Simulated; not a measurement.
# Rh3EuB, PBE: a self-consistent calculation at fixed positions

Program: an electronic-structure code (development build), plane waves with its own PAW datasets. The cell matches entry 1511116 of the Crystallography Open Database, at 0.993 times its volume per atom.

## Input

Lengths are in Å, energies in eV and positions fractional. Keys for the starting density, mixing and convergence are left out.

```yaml
crystal:
  lattice:
    - [4.17836247, 0.0, 0.0]
    - [0.0, 4.17836247, 0.0]
    - [0.0, 0.0, 4.17836247]
  atoms:
    - { symbol: Rh, position: [0.0, 0.5, 0.5] }
    - { symbol: Rh, position: [0.5, 0.0, 0.5] }
    - { symbol: Rh, position: [0.5, 0.5, 0.0] }
    - { symbol: Eu, position: [0.0, 0.0, 0.0] }
    - { symbol: B, position: [0.5, 0.5, 0.5] }
kpoints:
  mp_grid: { grid: [4, 4, 4], shift: [0.0, 0.0, 0.0] }
magnetization:
  spin_polarized: true
scf:
  occupations: { method: gaussian, width: 0.0405 }
hamiltonian:
  pseudopotentials: { kind: paw }
  xc: pbe
basis:
  ecutwfc: 420
```

## Result

- Free energy: -28133.5631 eV per cell, -5626.7126 eV per atom (its zero depends on the PAW datasets)
- Energy extrapolated to zero smearing: -28133.5586 eV per cell
- Valence electrons: 71
- k-points at the start of the run: 10
- Spin: collinear
- Total spin moment of the cell: about -5.9 μB

Electrons near each atom are the smooth valence density's integral over a sphere (radii in Å: Rh 1.40, Eu 1.40, B 1.15). The spheres may overlap, only waves up to 11 Å⁻¹ are summed, and the values aren't ionic charges. The spin moments are the program's own, from other spheres that don't overlap.

| Atom | Electrons | Spin moment, μB |
|---|---|---|
| Rh 1 | 16.48 | 0.17 |
| Rh 2 | 16.48 | 0.17 |
| Rh 3 | 16.48 | 0.17 |
| Eu 4 | 14.96 | -6.37 |
| B 5 | 3.46 | -0.01 |

Long-wave Fourier components of the smooth valence density, as its integral over the cell times exp(-iG·r), in electrons:

| h k l | d, Å | Re | Im |
|---|---|---|---|
| 0 0 1 | 4.178 | -2.93 | 0.00 |
| 0 1 0 | 4.178 | -2.93 | 0.00 |
| 1 0 0 | 4.178 | -2.93 | 0.00 |
| 0 1 1 | 2.954 | 0.25 | 0.00 |
| 0 1 -1 | 2.954 | 0.25 | 0.00 |
| 1 0 1 | 2.954 | 0.25 | 0.00 |
| 1 0 -1 | 2.954 | 0.25 | 0.00 |
| 1 1 0 | 2.954 | 0.25 | 0.00 |
| 1 -1 0 | 2.954 | 0.25 | 0.00 |
| 1 1 1 | 2.412 | 32.5 | 0.00 |
| 1 1 -1 | 2.412 | 32.5 | 0.00 |
| 1 -1 1 | 2.412 | 32.5 | 0.00 |
| 1 -1 -1 | 2.412 | 32.5 | 0.00 |
| 0 0 2 | 2.089 | 28.2 | 0.00 |

This state isn't known to be the ground state.
